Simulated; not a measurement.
# S4Na2Cr2, PBE +U with spin-orbit coupling: a self-consistent calculation at fixed positions

Program: an electronic-structure code (development build), plane waves with its own PAW datasets. The cell matches entry 1539842 of the Crystallography Open Database, at 0.961 times its volume per atom.

## Input

Lengths are in Å, energies in eV and positions fractional. Keys for the starting density, mixing and convergence are left out.

```yaml
crystal:
  lattice:
    - [1.7320106, 0.99997706, 6.43787847]
    - [-1.7320106, 0.99997706, 6.43787847]
    - [0.0, -3.99990824, 12.87575694]
  atoms:
    - { symbol: S, position: [0.264, 0.264, 0.132] }
    - { symbol: S, position: [0.264, 0.264, 0.632] }
    - { symbol: S, position: [0.736, 0.736, 0.368] }
    - { symbol: S, position: [0.736, 0.736, 0.868] }
    - { symbol: Na, position: [0.5, 0.5, 0.25] }
    - { symbol: Na, position: [0.5, 0.5, 0.75] }
    - { symbol: Cr, position: [0.0, 0.0, 0.0], spin: 3, spin_axis: [1.0, 3.0e-05, 0.0] }
    - { symbol: Cr, position: [0.0, 0.0, 0.5], spin: 3, spin_axis: [-0.50003, 0.86601, 0.0] }
kpoints:
  mp_grid: { grid: [6, 6, 3], shift: [0.0, 0.0, 0.0] }
magnetization:
  noncollinear: true
  spin_orbit: true
scf:
  occupations: { method: fermi_dirac }
hamiltonian:
  pseudopotentials: { kind: paw_fr }
  xc: pbe
  hubbard:
    projectors: all-electron-ortho-atomic
    sites: [{ species: Cr, l: d, u_eff: 3.81 }]
total_charge: -2
basis:
  ecutwfc: 420
```

## Result

- Free energy: -13320.5111 eV per cell, -1665.0639 eV per atom (its zero depends on the PAW datasets)
- Energy extrapolated to zero smearing: -13320.4917 eV per cell
- Valence electrons: 72
- k-points at the start of the run: 56
- Spin: spinor wavefunctions
- Total spin moment of the cell: about (0.0, 0.0, 0.0) μB

Electrons near each atom are the smooth valence density's integral over a sphere (radii in Å: S 1.32, Na 1.40, Cr 1.40). The spheres may overlap, only waves up to 11 Å⁻¹ are summed, and the values aren't ionic charges. The spin moments are the program's own, under a smooth weight round each atom that overlaps its neighbours', so an atom can show some of a neighbour's spin and they needn't add up to the total.

| Atom | Electrons | Spin moment (x, y, z), μB |
|---|---|---|
| S 1 | 5.68 | 0.00, -0.03, 0.02 |
| S 2 | 5.68 | 0.00, 0.03, -0.02 |
| S 3 | 5.68 | 0.00, 0.03, -0.02 |
| S 4 | 5.68 | 0.00, -0.03, 0.02 |
| Na 5 | 8.52 | 0.00, 0.00, 0.00 |
| Na 6 | 8.52 | 0.00, 0.00, 0.00 |
| Cr 7 | 13.64 | 0.02, -2.77, 1.74 |
| Cr 8 | 13.64 | -0.03, 2.76, -1.76 |

Eigenvalues of the Hubbard occupation matrices (spin and orbital together):

- Cr 7 3d: 0.06 0.06 0.06 0.19 0.19 0.48 0.93 0.98 0.98 0.99
- Cr 8 3d: 0.06 0.06 0.06 0.19 0.19 0.48 0.93 0.98 0.98 0.99

Long-wave Fourier components of the smooth valence density, as its integral over the cell times exp(-iG·r), in electrons:

| h k l | d, Å | Re | Im |
|---|---|---|---|
| 1 1 2 | 6.438 | 14.2 | 0.00 |
| 2 2 4 | 3.219 | 22.6 | 0.00 |
| 0 0 2 | 2.964 | 4.60 | 0.00 |
| 0 1 0 | 2.964 | 4.58 | 0.00 |
| 1 0 0 | 2.964 | 4.58 | 0.00 |
| 1 1 0 | 2.865 | 21.5 | 0.00 |
| 0 1 2 | 2.865 | 21.5 | 0.00 |
| 1 0 2 | 2.865 | 21.5 | 0.00 |
| 1 1 4 | 2.548 | 36.4 | 0.00 |
| 1 2 2 | 2.548 | 36.4 | 0.00 |
| 2 1 2 | 2.548 | 36.4 | 0.00 |
| 2 2 2 | 2.369 | 1.32 | 0.00 |
| 1 2 4 | 2.369 | 1.31 | 0.00 |
| 2 1 4 | 2.369 | 1.31 | 0.00 |

This state isn't known to be the ground state.
